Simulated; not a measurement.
# Na9S3O12F3, r2SCAN: a self-consistent calculation at fixed positions

Program: an electronic-structure code (development build), plane waves with its own PAW datasets. The cell is a slab in vacuum. It was generated, and needn't be a real material.

## Input

Lengths are in Å, energies in eV and positions fractional. Keys for the starting density, mixing and convergence are left out.

```yaml
crystal:
  lattice:
    - [4.597421, 0.0, 0.0]
    - [0.093661, 4.873789, 0.0]
    - [0.0, 0.0, 23.609283]
  atoms:
    - { symbol: Na, position: [0.955787, 0.450392, 0.13377] }
    - { symbol: Na, position: [0.878807, 0.41572, 0.33704] }
    - { symbol: Na, position: [0.843043, 0.345323, 0.544533] }
    - { symbol: Na, position: [0.47353, 0.956308, 0.132764] }
    - { symbol: Na, position: [0.382593, 0.916343, 0.335803] }
    - { symbol: Na, position: [0.331402, 0.852508, 0.544304] }
    - { symbol: Na, position: [0.505318, 0.512846, 0.027072] }
    - { symbol: Na, position: [0.425208, 0.449305, 0.238575] }
    - { symbol: Na, position: [0.366813, 0.377712, 0.439358] }
    - { symbol: S, position: [0.448047, 0.462629, 0.132759] }
    - { symbol: S, position: [0.383213, 0.390261, 0.332458] }
    - { symbol: S, position: [0.32342, 0.3422, 0.540818] }
    - { symbol: O, position: [0.312705, 0.300675, 0.097287] }
    - { symbol: O, position: [0.227594, 0.239354, 0.297171] }
    - { symbol: O, position: [0.143749, 0.172808, 0.503484] }
    - { symbol: O, position: [0.264993, 0.651338, 0.170603] }
    - { symbol: O, position: [0.197957, 0.55941, 0.373516] }
    - { symbol: O, position: [0.146948, 0.514985, 0.576344] }
    - { symbol: O, position: [0.620656, 0.27557, 0.164233] }
    - { symbol: O, position: [0.54244, 0.212575, 0.37055] }
    - { symbol: O, position: [0.477536, 0.183338, 0.578642] }
    - { symbol: O, position: [0.629941, 0.630087, 0.101464] }
    - { symbol: O, position: [0.599776, 0.593598, 0.301758] }
    - { symbol: O, position: [0.503061, 0.543366, 0.507675] }
    - { symbol: F, position: [0.994285, 0.980636, 0.034808] }
    - { symbol: F, position: [0.937674, 0.937198, 0.238235] }
    - { symbol: F, position: [0.851451, 0.865098, 0.435825] }
kpoints:
  mp_grid: { grid: [4, 4, 1], shift: [0.5, 0.0, 0.0] }
magnetization:
  spin_polarized: false
scf:
  occupations: { method: gaussian, width: 0.1188 }
  lower_state_search: "off"
hamiltonian:
  pseudopotentials: { kind: paw }
  xc: r2scan
basis:
  ecutwfc: 500
```

## Result

- Free energy: -25356.1205 eV per cell, -939.1156 eV per atom (its zero depends on the PAW datasets)
- Energy extrapolated to zero smearing: -25356.1205 eV per cell
- Valence electrons: 192
- k-points at the start of the run: 8
- Spin: not polarised

Electrons near each atom are the smooth valence density's integral over a sphere (radii in Å: Na 1.40, S 1.32, O 0.95, F 0.96). The spheres may overlap, only waves up to 11 Å⁻¹ are summed, and the values aren't ionic charges.

| Atom | Electrons |
|---|---|
| Na 1 | 9.82 |
| Na 2 | 10.18 |
| Na 3 | 9.98 |
| Na 4 | 9.67 |
| Na 5 | 9.55 |
| Na 6 | 9.52 |
| Na 7 | 8.57 |
| Na 8 | 9.59 |
| Na 9 | 9.43 |
| S 10 | 12.10 |
| S 11 | 10.89 |
| S 12 | 11.21 |
| O 13 | 6.33 |
| O 14 | 6.29 |
| O 15 | 6.06 |
| O 16 | 6.00 |
| O 17 | 6.02 |
| O 18 | 6.16 |
| O 19 | 6.22 |
| O 20 | 6.16 |
| O 21 | 6.21 |
| O 22 | 6.27 |
| O 23 | 5.98 |
| O 24 | 6.04 |
| F 25 | 6.65 |
| F 26 | 6.66 |
| F 27 | 6.66 |

Long-wave Fourier components of the smooth valence density, as its integral over the cell times exp(-iG·r), in electrons:

| h k l | d, Å | Re | Im |
|---|---|---|---|
| 0 0 1 | 23.609 | -35.9 | -88.0 |
| 0 0 2 | 11.805 | 22.6 | -25.0 |
| 0 0 3 | 7.870 | -17.1 | -4.42 |
| 0 0 4 | 5.902 | -12.2 | -42.9 |
| 0 1 0 | 4.874 | -35.5 | -21.7 |
| 0 1 1 | 4.773 | -1.24 | 32.1 |
| 0 1 -1 | 4.773 | 9.87 | -3.90 |
| 0 0 5 | 4.722 | -14.8 | 40.5 |
| 1 0 0 | 4.597 | -32.2 | -25.0 |
| 1 0 1 | 4.512 | -5.77 | 33.2 |
| 1 0 -1 | 4.512 | 7.16 | -2.48 |
| 0 1 2 | 4.505 | -2.84 | 1.72 |
| 0 1 -2 | 4.505 | 0.08 | -11.1 |
| 1 0 2 | 4.283 | -1.95 | 1.30 |

This state isn't known to be the ground state.
